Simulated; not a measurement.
# Co2Os2, PBEsol: a self-consistent calculation at fixed positions

Program: an electronic-structure code (development build), plane waves with its own PAW datasets. The cell is a known structure type with other elements put in, at an estimated volume, with no exact symmetry. It was generated, and needn't be a real material.

## Input

Lengths are in Å, energies in eV and positions fractional. Keys for the starting density, mixing and convergence are left out.

```yaml
crystal:
  lattice:
    - [2.946007, -0.007764, -0.022036]
    - [-0.015528, 5.865996, 0.036182]
    - [-0.022036, 0.018091, 2.985533]
  atoms:
    - { symbol: Co, position: [0.941578, 0.012947, 0.003295], spin: 1.66, spin_axis: [0.0, 0.0, 1.0] }
    - { symbol: Os, position: [0.473646, 0.208402, 0.584264] }
    - { symbol: Co, position: [0.941578, 0.512947, 0.003295], spin: 1.66, spin_axis: [0.86603, 0.0, -0.5] }
    - { symbol: Os, position: [0.473646, 0.708402, 0.584264] }
kpoints:
  mp_grid: { grid: [6, 3, 6], shift: [0.5, 0.5, 0.0] }
magnetization:
  noncollinear: true
  spin_orbit: false
scf:
  occupations: { method: cold, width: 0.1002 }
hamiltonian:
  pseudopotentials: { kind: paw }
  xc: pbesol
basis:
  ecutwfc: 420
```

## Result

The moments were held by a constraint that the input above leaves out: spin_locking {"lock_directions": true}.

- Free energy: -32685.2247 eV per cell, -8171.3062 eV per atom (its zero depends on the PAW datasets)
- Energy extrapolated to zero smearing: -32685.2247 eV per cell
- Valence electrons: 66
- k-points at the start of the run: 54
- Spin: spinor wavefunctions
- Total spin moment of the cell: about (0.5, 0.0, 0.3) μB

Electrons near each atom are the smooth valence density's integral over a sphere (radii in Å: Co 1.39, Os 1.40). The spheres may overlap, only waves up to 11 Å⁻¹ are summed, and the values aren't ionic charges. The spin moments are the program's own, under a smooth weight round each atom that overlaps its neighbours', so an atom can show some of a neighbour's spin and they needn't add up to the total.

| Atom | Electrons | Spin moment (x, y, z), μB |
|---|---|---|
| Co 1 | 17.54 | 0.00, 0.00, 0.45 |
| Os 2 | 15.05 | 0.01, 0.00, 0.11 |
| Co 3 | 17.54 | 0.39, 0.00, -0.23 |
| Os 4 | 15.05 | 0.10, 0.00, -0.05 |

Long-wave Fourier components of the smooth valence density, as its integral over the cell times exp(-iG·r), in electrons:

| h k l | d, Å | Re | Im |
|---|---|---|---|
| 0 0 1 | 2.985 | 9.64 | 8.66 |
| 1 0 0 | 2.946 | 5.82 | 6.08 |
| 0 2 0 | 2.933 | 9.32 | -13.0 |
| 1 0 -1 | 2.112 | 27.0 | 14.7 |
| 0 2 1 | 2.105 | 30.6 | -3.71 |
| 1 -2 0 | 2.084 | 27.2 | 6.19 |
| 1 0 1 | 2.081 | 28.7 | 2.85 |
| 0 2 -1 | 2.079 | 24.8 | 6.57 |
| 1 2 0 | 2.073 | 27.5 | 10.8 |
| 1 -2 -1 | 1.724 | 6.74 | 7.38 |
| 1 2 -1 | 1.704 | 13.4 | -3.17 |
| 1 2 1 | 1.701 | 8.89 | 1.85 |
| 1 -2 1 | 1.694 | 9.61 | 13.4 |
| 0 0 2 | 1.493 | 16.5 | -4.95 |
